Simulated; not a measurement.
# Pt4Gd2Sn2, PBE: a self-consistent calculation at fixed positions

Program: an electronic-structure code (development build), plane waves with its own PAW datasets. The cell is strained, with displaced atoms. It was generated, and needn't be a real material.

## Input

Lengths are in Å, energies in eV and positions fractional. Keys for the starting density, mixing and convergence are left out.

```yaml
crystal:
  lattice:
    - [2.138877, 3.768106, 0.004995]
    - [-2.33874, 3.883496, -0.022242]
    - [0.054493, -0.019921, 8.872652]
  atoms:
    - { symbol: Pt, position: [0.318018, 0.361797, 0.571179] }
    - { symbol: Pt, position: [0.683943, 0.665351, 0.078983] }
    - { symbol: Pt, position: [0.343876, 0.316553, 0.891412] }
    - { symbol: Pt, position: [0.707408, 0.69541, 0.418882] }
    - { symbol: Gd, position: [0.324898, 0.353239, 0.252] }
    - { symbol: Gd, position: [0.652896, 0.661543, 0.746781] }
    - { symbol: Sn, position: [0.980288, 0.961336, 0.001043] }
    - { symbol: Sn, position: [0.074699, 0.011344, 0.50371] }
kpoints:
  mp_grid: { grid: [5, 5, 2], shift: [0.5, 0.5, 0.0] }
magnetization:
  spin_polarized: true
scf:
  occupations: { method: fermi_dirac }
hamiltonian:
  pseudopotentials: { kind: paw }
  xc: pbe
basis:
  ecutwfc: 420
```

## Result

- Free energy: -80810.1086 eV per cell, -10101.2636 eV per atom (its zero depends on the PAW datasets)
- Energy extrapolated to zero smearing: -80810.0375 eV per cell
- Valence electrons: 136
- k-points at the start of the run: 26
- Spin: collinear
- Total spin moment of the cell: about 14.2 μB

Electrons near each atom are the smooth valence density's integral over a sphere (radii in Å: Pt 1.40, Gd 1.40, Sn 1.40). The spheres may overlap, only waves up to 11 Å⁻¹ are summed, and the values aren't ionic charges. The spin moments are the program's own, from other spheres that don't overlap.

| Atom | Electrons | Spin moment, μB |
|---|---|---|
| Pt 1 | 17.35 | 0.00 |
| Pt 2 | 17.23 | -0.01 |
| Pt 3 | 17.16 | 0.00 |
| Pt 4 | 17.26 | 0.00 |
| Gd 5 | 15.88 | 6.92 |
| Gd 6 | 15.93 | 6.93 |
| Sn 7 | 12.63 | 0.00 |
| Sn 8 | 12.74 | 0.00 |

Long-wave Fourier components of the smooth valence density, as the integral over the cell of the density times exp(-iG·r), in electrons:

| h k l | d, Å | Re | Im |
|---|---|---|---|
| 0 0 1 | 8.872 | -2.55 | 1.90 |
| 0 0 2 | 4.436 | 20.9 | 2.20 |
| 0 1 0 | 3.951 | -20.2 | 4.06 |
| 1 1 0 | 3.822 | -24.0 | 3.02 |
| 1 0 0 | 3.776 | -15.8 | -2.24 |
| 0 1 -1 | 3.626 | -1.28 | 2.36 |
| 0 1 1 | 3.592 | 4.12 | 1.20 |
| 1 1 -1 | 3.515 | 1.13 | 0.93 |
| 1 1 1 | 3.505 | 4.87 | 6.12 |
| 1 0 1 | 3.485 | 1.39 | 3.08 |
| 1 0 -1 | 3.464 | -3.61 | 10.8 |
| 0 1 -2 | 2.969 | 14.5 | 1.83 |
| 0 0 3 | 2.957 | -5.92 | -1.06 |
| 0 1 2 | 2.932 | 20.2 | 6.19 |

This state isn't known to be the ground state.
